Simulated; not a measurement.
# O12B4YbLa3, r2SCAN: a self-consistent calculation at fixed positions

Program: an electronic-structure code (development build), plane waves with its own PAW datasets. The cell is a crystal's, with a point defect. It was generated, and needn't be a real material.

## Input

Lengths are in Å, energies in eV and positions fractional. Keys for the starting density, mixing and convergence are left out.

```yaml
crystal:
  lattice:
    - [6.326554, -0.000732, -0.007831]
    - [-0.000586, 5.078622, 0.011697]
    - [-2.57294, 0.018628, 7.897301]
  atoms:
    - { symbol: O, position: [0.37561, 0.237982, 0.158129] }
    - { symbol: O, position: [0.374373, 0.246161, 0.660339] }
    - { symbol: O, position: [0.626336, 0.752058, 0.341681] }
    - { symbol: O, position: [0.608684, 0.758756, 0.831417] }
    - { symbol: B, position: [0.256175, 0.252229, 0.004535] }
    - { symbol: B, position: [0.259497, 0.241471, 0.507144] }
    - { symbol: B, position: [0.740859, 0.755637, 0.49598] }
    - { symbol: B, position: [0.736532, 0.756192, 0.995903] }
    - { symbol: Yb, position: [0.77958, 0.252856, 0.308801], spin: 1.0 }
    - { symbol: La, position: [0.788403, 0.243756, 0.812288] }
    - { symbol: La, position: [0.223184, 0.755991, 0.18968] }
    - { symbol: La, position: [0.233576, 0.750537, 0.687719] }
    - { symbol: O, position: [0.172872, 0.009852, 0.420722] }
    - { symbol: O, position: [0.177696, 0.021429, 0.918356] }
    - { symbol: O, position: [0.83261, 0.520044, 0.082418] }
    - { symbol: O, position: [0.825992, 0.523786, 0.577658] }
    - { symbol: O, position: [0.830629, 0.991664, 0.083415] }
    - { symbol: O, position: [0.825772, 0.978187, 0.581033] }
    - { symbol: O, position: [0.178388, 0.482629, 0.415281] }
    - { symbol: O, position: [0.172729, 0.492019, 0.913493] }
kpoints:
  mp_grid: { grid: [3, 4, 3], shift: [0.0, 0.0, 0.0] }
magnetization:
  spin_polarized: true
scf:
  occupations: { method: fermi_dirac }
hamiltonian:
  pseudopotentials: { kind: paw }
  xc: r2scan
total_charge: -1
basis:
  ecutwfc: 500
```

## Result

- Free energy: -40071.4518 eV per cell, -2003.5726 eV per atom (its zero depends on the PAW datasets)
- Energy extrapolated to zero smearing: -40071.4030 eV per cell
- Valence electrons: 142
- k-points at the start of the run: 19
- Spin: collinear, with every site's spin moment under 0.01 μB

Electrons near each atom are the smooth valence density's integral over a sphere (radii in Å: O 0.95, B 1.15, Yb 1.40, La 1.40). The spheres may overlap, only waves up to 11 Å⁻¹ are summed, and the values aren't ionic charges.

| Atom | Electrons |
|---|---|
| O 1 | 6.00 |
| O 2 | 6.02 |
| O 3 | 6.01 |
| O 4 | 5.94 |
| B 5 | 5.68 |
| B 6 | 5.64 |
| B 7 | 6.05 |
| B 8 | 5.07 |
| Yb 9 | 22.04 |
| La 10 | 8.17 |
| La 11 | 8.17 |
| La 12 | 8.21 |
| O 13 | 5.91 |
| O 14 | 5.93 |
| O 15 | 5.87 |
| O 16 | 5.92 |
| O 17 | 5.87 |
| O 18 | 5.95 |
| O 19 | 5.87 |
| O 20 | 5.88 |

Long-wave Fourier components of the smooth valence density, as its integral over the cell times exp(-iG·r), in electrons:

| h k l | d, Å | Re | Im |
|---|---|---|---|
| 0 0 1 | 7.894 | -5.20 | -12.3 |
| 1 0 0 | 6.013 | 12.3 | 12.1 |
| 1 0 -1 | 5.716 | -13.2 | -2.14 |
| 0 1 0 | 5.079 | 1.38 | -12.6 |
| 0 1 1 | 4.280 | -12.1 | 3.93 |
| 0 1 -1 | 4.262 | 13.0 | 3.17 |
| 1 0 1 | 4.196 | 12.3 | -8.10 |
| 0 0 2 | 3.947 | -7.66 | 8.59 |
| 1 0 -2 | 3.903 | 17.4 | -11.1 |
| 1 1 0 | 3.882 | 10.1 | -3.68 |
| 1 -1 0 | 3.877 | -11.5 | 3.01 |
| 1 -1 -1 | 3.801 | 2.98 | -12.5 |
| 1 1 -1 | 3.792 | -2.05 | 12.9 |
| 1 1 1 | 3.240 | -6.34 | -11.0 |

This state isn't known to be the ground state.
